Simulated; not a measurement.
# Ag2SbBa2, a composed functional: a self-consistent calculation at fixed positions

Program: an electronic-structure code (development build), plane waves with its own PAW datasets. The cell is a crystal's, with a point defect. It was generated, and needn't be a real material.

## Input

Lengths are in Å, energies in eV and positions fractional. Keys for the starting density, mixing and convergence are left out.

```yaml
crystal:
  lattice:
    - [2.465165, 4.225034, -0.02616]
    - [-2.403928, 4.189679, -0.056462]
    - [0.057489, -0.090503, 9.255637]
  atoms:
    - { symbol: Ag, position: [0.996117, 0.00839, 0.043625] }
    - { symbol: Ag, position: [0.90141, 0.087951, 0.536781] }
    - { symbol: Sb, position: [0.330435, 0.287697, 0.735793] }
    - { symbol: Ba, position: [0.290788, 0.380431, 0.274863] }
    - { symbol: Ba, position: [0.622287, 0.640678, 0.736504] }
kpoints:
  mp_grid: { grid: [4, 4, 2], shift: [0.5, 0.5, 0.5] }
magnetization:
  spin_polarized: false
scf:
  occupations: { method: fermi_dirac }
  lower_state_search: "off"
hamiltonian:
  pseudopotentials: { kind: paw }
  xc: { exchange: { slater: 0.16, rpbe: 0.84 }, correlation: lyp }
basis:
  ecutwfc: 420
```

## Result

- Free energy: -33412.8810 eV per cell, -6682.5762 eV per atom (its zero depends on the PAW datasets)
- Energy extrapolated to zero smearing: -33412.8325 eV per cell
- Valence electrons: 73
- k-points at the start of the run: 16
- Spin: not polarised

Electrons near each atom are the smooth valence density's integral over a sphere (radii in Å: Ag 1.40, Sb 1.40, Ba 1.40). The spheres may overlap, only waves up to 11 Å⁻¹ are summed, and the values aren't ionic charges.

| Atom | Electrons |
|---|---|
| Ag 1 | 17.95 |
| Ag 2 | 18.03 |
| Sb 3 | 13.40 |
| Ba 4 | 7.30 |
| Ba 5 | 7.67 |

Long-wave Fourier components of the smooth valence density, as its integral over the cell times exp(-iG·r), in electrons:

| h k l | d, Å | Re | Im |
|---|---|---|---|
| 0 0 1 | 9.254 | -3.54 | 13.5 |
| 0 0 2 | 4.627 | 4.47 | -16.7 |
| 1 0 0 | 4.241 | 17.1 | -2.08 |
| 1 1 0 | 4.206 | 19.3 | 7.57 |
| 0 1 0 | 4.187 | 18.3 | -19.3 |
| 1 1 -1 | 3.858 | -0.74 | 4.46 |
| 1 0 1 | 3.857 | 2.75 | -15.6 |
| 1 0 -1 | 3.854 | 4.14 | 2.19 |
| 0 1 -1 | 3.845 | -1.69 | 11.3 |
| 1 1 1 | 3.801 | 2.54 | -8.92 |
| 0 1 1 | 3.785 | 7.69 | 4.56 |
| 1 1 -2 | 3.143 | 31.8 | 6.76 |
| 0 1 -2 | 3.137 | 31.8 | 13.4 |
| 1 0 2 | 3.128 | 32.1 | 5.22 |

This state isn't known to be the ground state.
